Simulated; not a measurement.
# CsGe, PBE: a self-consistent calculation at fixed positions

Program: an electronic-structure code (development build), plane waves with its own PAW datasets. The cell is a known structure type with other elements put in, at an estimated volume. It was generated, and needn't be a real material.

## Input

Lengths are in Å, energies in eV and positions fractional. Keys for the starting density, mixing and convergence are left out.

```yaml
crystal:
  lattice:
    - [0.0, 3.134376, 3.134376]
    - [3.134376, 0.0, 3.134376]
    - [3.134376, 3.134376, 0.0]
  atoms:
    - { symbol: Cs, position: [0.0, 0.0, 0.0] }
    - { symbol: Ge, position: [0.5, 0.5, 0.5] }
kpoints:
  mp_grid: { grid: [5, 5, 5], shift: [0.0, 0.0, 0.0] }
magnetization:
  spin_polarized: false
scf:
  occupations: { method: fermi_dirac }
  lower_state_search: "off"
hamiltonian:
  pseudopotentials: { kind: paw }
  xc: pbe
basis:
  ecutwfc: 420
```

## Result

- Free energy: -9963.0802 eV per cell, -4981.5401 eV per atom (its zero depends on the PAW datasets)
- Energy extrapolated to zero smearing: -9963.0298 eV per cell
- Valence electrons: 23
- k-points at the start of the run: 10
- Spin: not polarised

Electrons near each atom are the smooth valence density's integral over a sphere (radii in Å: Cs 1.40, Ge 1.40). The spheres may overlap, only waves up to 11 Å⁻¹ are summed, and the values aren't ionic charges.

| Atom | Electrons |
|---|---|
| Cs 1 | 6.85 |
| Ge 2 | 12.77 |

Long-wave Fourier components of the smooth valence density, as its integral over the cell times exp(-iG·r), in electrons:

| h k l | d, Å | Re | Im |
|---|---|---|---|
| 0 0 1 | 3.619 | -6.57 | 0.00 |
| 0 1 0 | 3.619 | -6.57 | 0.00 |
| 1 0 0 | 3.619 | -6.57 | 0.00 |
| 1 1 1 | 3.619 | -6.57 | 0.00 |
| 0 1 1 | 3.134 | 13.1 | 0.00 |
| 1 0 1 | 3.134 | 13.1 | 0.00 |
| 1 1 0 | 3.134 | 13.1 | 0.00 |
| 1 2 1 | 2.216 | 8.99 | 0.00 |
| 2 1 1 | 2.216 | 8.99 | 0.00 |
| 0 1 -1 | 2.216 | 8.99 | 0.00 |
| 1 0 -1 | 2.216 | 8.99 | 0.00 |
| 1 1 2 | 2.216 | 8.99 | 0.00 |
| 1 -1 0 | 2.216 | 8.99 | 0.00 |
| 0 1 2 | 1.890 | -6.59 | 0.00 |

This state isn't known to be the ground state.
